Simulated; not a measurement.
# Se8As5K, LDA: a self-consistent calculation at fixed positions

Program: an electronic-structure code (development build), plane waves with its own PAW datasets. The cell is a known structure type with other elements put in, then strained and with its atoms displaced. It was generated, and needn't be a real material.

## Input

Lengths are in Å, energies in eV and positions fractional. Keys for the starting density, mixing and convergence are left out.

```yaml
crystal:
  lattice:
    - [-0.033543, 3.929601, -0.013115]
    - [9.928266, -2.051398, 0.117184]
    - [2.375277, 0.009943, -9.27732]
  atoms:
    - { symbol: Se, position: [0.095505, 0.164893, 0.192814] }
    - { symbol: Se, position: [0.927749, 0.823401, 0.826055] }
    - { symbol: Se, position: [0.226944, 0.478247, 0.829259] }
    - { symbol: Se, position: [0.801226, 0.532454, 0.132388] }
    - { symbol: As, position: [0.96529, 0.000167, 0.999883] }
    - { symbol: As, position: [0.335725, 0.679419, 0.959757] }
    - { symbol: As, position: [0.747275, 0.335011, 0.024278] }
    - { symbol: As, position: [0.35302, 0.574263, 0.348484] }
    - { symbol: As, position: [0.750835, 0.405451, 0.660662] }
    - { symbol: Se, position: [0.577092, 0.14072, 0.842336] }
    - { symbol: Se, position: [0.430745, 0.847698, 0.153597] }
    - { symbol: Se, position: [0.219886, 0.362112, 0.540175] }
    - { symbol: Se, position: [0.866985, 0.668549, 0.492123] }
    - { symbol: K, position: [0.5624, 0.002078, 0.485615] }
kpoints:
  mp_grid: { grid: [5, 2, 2], shift: [0.5, 0.0, 0.0] }
magnetization:
  spin_polarized: false
scf:
  occupations: { method: fermi_dirac }
  lower_state_search: "off"
hamiltonian:
  pseudopotentials: { kind: paw }
  xc: lda
basis:
  ecutwfc: 420
```

## Result

- Free energy: -68432.2712 eV per cell, -4888.0194 eV per atom (its zero depends on the PAW datasets)
- Energy extrapolated to zero smearing: -68432.2495 eV per cell
- Valence electrons: 212
- k-points at the start of the run: 12
- Spin: not polarised

Electrons near each atom are the smooth valence density's integral over a sphere (radii in Å: Se 1.40, As 1.40, K 1.40). The spheres may overlap, only waves up to 11 Å⁻¹ are summed, and the values aren't ionic charges.

| Atom | Electrons |
|---|---|
| Se 1 | 14.84 |
| Se 2 | 14.96 |
| Se 3 | 15.02 |
| Se 4 | 15.01 |
| As 5 | 13.82 |
| As 6 | 13.88 |
| As 7 | 13.80 |
| As 8 | 13.77 |
| As 9 | 14.08 |
| Se 10 | 14.93 |
| Se 11 | 14.92 |
| Se 12 | 15.24 |
| Se 13 | 14.86 |
| K 14 | 7.78 |

Long-wave Fourier components of the smooth valence density, as its integral over the cell times exp(-iG·r), in electrons:

| h k l | d, Å | Re | Im |
|---|---|---|---|
| 0 1 0 | 9.628 | -29.8 | 2.82 |
| 0 0 1 | 9.303 | 35.1 | 5.74 |
| 0 1 1 | 7.660 | 32.1 | -3.17 |
| 0 1 -1 | 6.015 | 11.9 | 7.29 |
| 0 2 0 | 4.814 | 11.6 | 1.01 |
| 0 2 1 | 4.761 | -24.9 | -2.52 |
| 0 0 2 | 4.652 | 20.4 | -1.37 |
| 0 1 2 | 4.642 | -23.6 | 12.0 |
| 0 2 -1 | 3.913 | 21.5 | -0.01 |
| 1 -1 0 | 3.864 | -5.80 | 7.03 |
| 0 1 -2 | 3.846 | 13.8 | 0.41 |
| 1 0 0 | 3.836 | 8.29 | 4.19 |
| 0 2 2 | 3.830 | 28.7 | 2.35 |
| 1 -1 -1 | 3.622 | -24.4 | 7.49 |

This state isn't known to be the ground state.
